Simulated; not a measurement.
# C2V6P2, PBE: a self-consistent calculation at fixed positions

Program: an electronic-structure code (development build), plane waves with its own PAW datasets. The cell is a known structure type with other elements put in, then strained and with its atoms displaced. It was generated, and needn't be a real material.

## Input

Lengths are in Å, energies in eV and positions fractional. Keys for the starting density, mixing and convergence are left out.

```yaml
crystal:
  lattice:
    - [3.026071, -0.003849, -0.083947]
    - [1.519275, -4.910131, 0.080904]
    - [0.206621, 0.186594, -7.715066]
  atoms:
    - { symbol: C, position: [0.498806, 0.998888, 0.006102] }
    - { symbol: C, position: [0.494145, 0.010168, 0.492824] }
    - { symbol: V, position: [0.1197, 0.740493, 0.94929] }
    - { symbol: V, position: [0.875357, 0.254558, 0.446412] }
    - { symbol: V, position: [0.871929, 0.263408, 0.049994] }
    - { symbol: V, position: [0.121767, 0.749245, 0.556947] }
    - { symbol: P, position: [0.759835, 0.495006, 0.751983] }
    - { symbol: P, position: [0.257124, 0.517219, 0.244394] }
    - { symbol: V, position: [0.428123, 0.10659, 0.746232] }
    - { symbol: V, position: [0.554133, 0.894684, 0.251199] }
kpoints:
  mp_grid: { grid: [6, 4, 3], shift: [0.0, 0.0, 0.0] }
magnetization:
  spin_polarized: false
scf:
  occupations: { method: fermi_dirac }
  lower_state_search: "off"
hamiltonian:
  pseudopotentials: { kind: paw }
  xc: pbe
basis:
  ecutwfc: 420
```

## Result

- Free energy: -19494.3726 eV per cell, -1949.4373 eV per atom (its zero depends on the PAW datasets)
- Energy extrapolated to zero smearing: -19494.2365 eV per cell
- Valence electrons: 96
- k-points at the start of the run: 38
- Spin: not polarised

Electrons near each atom are the smooth valence density's integral over a sphere (radii in Å: C 1.06, V 1.40, P 1.39). The spheres may overlap, only waves up to 11 Å⁻¹ are summed, and the values aren't ionic charges.

| Atom | Electrons |
|---|---|
| C 1 | 4.18 |
| C 2 | 4.26 |
| V 3 | 12.85 |
| V 4 | 12.81 |
| V 5 | 12.82 |
| V 6 | 12.69 |
| P 7 | 5.05 |
| P 8 | 5.05 |
| V 9 | 12.74 |
| V 10 | 12.94 |

Long-wave Fourier components of the smooth valence density, as the integral over the cell of the density times exp(-iG·r), in electrons:

| h k l | d, Å | Re | Im |
|---|---|---|---|
| 0 0 1 | 7.699 | 0.07 | -0.02 |
| 0 1 0 | 4.904 | 15.0 | 0.04 |
| 0 1 -1 | 4.232 | -1.21 | 0.58 |
| 0 1 1 | 4.047 | -1.72 | 0.23 |
| 0 0 2 | 3.850 | 11.7 | -0.66 |
| 0 1 -2 | 3.103 | -6.46 | -0.41 |
| 0 1 2 | 2.958 | -5.51 | -0.59 |
| 1 1 0 | 2.892 | 1.76 | -0.70 |
| 1 0 0 | 2.885 | 3.75 | -0.53 |
| 1 0 1 | 2.763 | 10.6 | 1.22 |
| 1 1 1 | 2.742 | -9.02 | -0.09 |
| 1 1 -1 | 2.675 | 8.58 | 0.32 |
| 1 0 -1 | 2.644 | -9.82 | -0.69 |
| 0 0 3 | 2.566 | 1.66 | -0.19 |

This state isn't known to be the ground state.
